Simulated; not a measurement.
# Tl8S2Na4, r2SCAN: a self-consistent calculation at fixed positions

Program: an electronic-structure code (development build), plane waves with its own PAW datasets. The cell is a stack of two films. It was generated, and needn't be a real material.

## Input

Lengths are in Å, energies in eV and positions fractional. Keys for the starting density, mixing and convergence are left out.

```yaml
crystal:
  lattice:
    - [4.66457, 0.001662, 0.018365]
    - [-2.237123, 4.000209, -0.035794]
    - [0.088559, -0.152382, 22.083492]
  atoms:
    - { symbol: Tl, position: [0.159945, 0.392612, 0.121575] }
    - { symbol: Tl, position: [0.890201, 0.704832, 0.285462] }
    - { symbol: Tl, position: [0.523925, 0.07506, 0.443518] }
    - { symbol: Tl, position: [0.308242, 0.414049, 0.606655] }
    - { symbol: Tl, position: [0.948698, 0.691101, 0.038063] }
    - { symbol: Tl, position: [0.584428, 0.090673, 0.206255] }
    - { symbol: Tl, position: [0.276102, 0.452333, 0.359914] }
    - { symbol: Tl, position: [0.035059, 0.813214, 0.521294] }
    - { symbol: S, position: [0.339662, 0.337118, 0.747391] }
    - { symbol: S, position: [0.017351, 0.622606, 0.92121] }
    - { symbol: Na, position: [0.018261, 0.586297, 0.792616] }
    - { symbol: Na, position: [0.725078, 0.915793, 0.954113] }
    - { symbol: Na, position: [0.646051, 0.916115, 0.688317] }
    - { symbol: Na, position: [0.429451, 0.25376, 0.863969] }
kpoints:
  mp_grid: { grid: [5, 5, 1], shift: [0.0, 0.0, 0.5] }
magnetization:
  spin_polarized: false
scf:
  occupations: { method: fermi_dirac }
  lower_state_search: "off"
hamiltonian:
  pseudopotentials: { kind: paw }
  xc: r2scan
basis:
  ecutwfc: 500
```

## Result

- Free energy: -99438.1578 eV per cell, -7102.7256 eV per atom (its zero depends on the PAW datasets)
- Energy extrapolated to zero smearing: -99438.0868 eV per cell
- Valence electrons: 152
- k-points at the start of the run: 13
- Spin: not polarised

Electrons near each atom are the smooth valence density's integral over a sphere (radii in Å: Tl 1.40, S 1.32, Na 1.40). The spheres may overlap, only waves up to 11 Å⁻¹ are summed, and the values aren't ionic charges.

| Atom | Electrons |
|---|---|
| Tl 1 | 11.28 |
| Tl 2 | 11.28 |
| Tl 3 | 11.32 |
| Tl 4 | 11.25 |
| Tl 5 | 11.35 |
| Tl 6 | 11.26 |
| Tl 7 | 11.27 |
| Tl 8 | 11.32 |
| S 9 | 5.31 |
| S 10 | 5.38 |
| Na 11 | 8.35 |
| Na 12 | 8.45 |
| Na 13 | 8.29 |
| Na 14 | 8.31 |

Long-wave Fourier components of the smooth valence density, as its integral over the cell times exp(-iG·r), in electrons:

| h k l | d, Å | Re | Im |
|---|---|---|---|
| 0 0 1 | 22.081 | -2.09 | -6.58 |
| 0 0 2 | 11.041 | 1.36 | 2.01 |
| 0 0 3 | 7.361 | -0.64 | 1.63 |
| 0 0 4 | 5.520 | 0.95 | -1.10 |
| 0 0 5 | 4.416 | -2.09 | 1.42 |
| 1 0 0 | 4.072 | 4.61 | -7.05 |
| 1 0 1 | 4.005 | 16.5 | 8.25 |
| 1 0 -1 | 4.004 | 9.01 | 16.0 |
| 0 1 0 | 4.001 | -8.62 | 6.68 |
| 1 -1 0 | 3.987 | -1.38 | -4.62 |
| 0 1 -1 | 3.946 | -5.10 | 4.17 |
| 1 -1 1 | 3.933 | -4.77 | 5.33 |
| 0 1 1 | 3.927 | -5.92 | 0.82 |
| 1 -1 -1 | 3.914 | -2.91 | -9.25 |

This state isn't known to be the ground state.
